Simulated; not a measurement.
# HgCu2I4, a composed functional: a self-consistent calculation at fixed positions

Program: an electronic-structure code (development build), plane waves with its own PAW datasets. The cell matches entry 1010460 of the Crystallography Open Database, at 1.020 times its volume per atom.

## Input

Lengths are in Å, energies in eV and positions fractional. Keys for the starting density, mixing and convergence are left out.

```yaml
crystal:
  lattice:
    - [6.119295, 0.0, 0.0]
    - [0.0, 6.119295, 0.0]
    - [0.0, 0.0, 6.17465]
  atoms:
    - { symbol: Hg, position: [0.0, 0.0, 0.0] }
    - { symbol: Cu, position: [0.0, 0.5, 0.5] }
    - { symbol: Cu, position: [0.5, 0.0, 0.5] }
    - { symbol: I, position: [0.255, 0.255, 0.275] }
    - { symbol: I, position: [0.255, 0.745, 0.725] }
    - { symbol: I, position: [0.745, 0.745, 0.275] }
    - { symbol: I, position: [0.745, 0.255, 0.725] }
kpoints:
  mp_grid: { grid: [3, 3, 3], shift: [0.0, 0.0, 0.0] }
magnetization:
  spin_polarized: false
scf:
  occupations: { method: gaussian, width: 0.2526 }
  lower_state_search: "off"
hamiltonian:
  pseudopotentials: { kind: paw }
  xc: { exchange: r2scan, correlation: pbesol }
basis:
  ecutwfc: 500
```

## Result

- Free energy: -57266.8937 eV per cell, -8180.9848 eV per atom (its zero depends on the PAW datasets)
- Energy extrapolated to zero smearing: -57266.8935 eV per cell
- Valence electrons: 126
- k-points at the start of the run: 6
- Spin: not polarised

Electrons near each atom are the smooth valence density's integral over a sphere (radii in Å: Hg 1.40, Cu 1.40, I 1.40). The spheres may overlap, only waves up to 11 Å⁻¹ are summed, and the values aren't ionic charges.

| Atom | Electrons |
|---|---|
| Hg 1 | 18.55 |
| Cu 2 | 18.52 |
| Cu 3 | 18.52 |
| I 4 | 15.20 |
| I 5 | 15.20 |
| I 6 | 15.20 |
| I 7 | 15.20 |

Long-wave Fourier components of the smooth valence density, as the integral over the cell of the density times exp(-iG·r), in electrons:

| h k l | d, Å | Re | Im |
|---|---|---|---|
| 0 0 1 | 6.175 | -27.0 | 0.00 |
| 0 1 0 | 6.119 | 15.7 | 0.00 |
| 1 0 0 | 6.119 | 15.7 | 0.00 |
| 0 1 1 | 4.346 | 15.8 | 0.00 |
| 0 1 -1 | 4.346 | 15.8 | 0.00 |
| 1 0 1 | 4.346 | 15.8 | 0.00 |
| 1 0 -1 | 4.346 | 15.8 | 0.00 |
| 1 1 0 | 4.327 | -17.3 | 0.00 |
| 1 -1 0 | 4.327 | -17.3 | 0.00 |
| 1 1 1 | 3.543 | 45.3 | 45.3 |
| 1 1 -1 | 3.543 | 45.3 | -45.3 |
| 1 -1 1 | 3.543 | 45.3 | -45.3 |
| 1 -1 -1 | 3.543 | 45.3 | 45.3 |
| 0 0 2 | 3.087 | 3.02 | 0.00 |

This state isn't known to be the ground state.
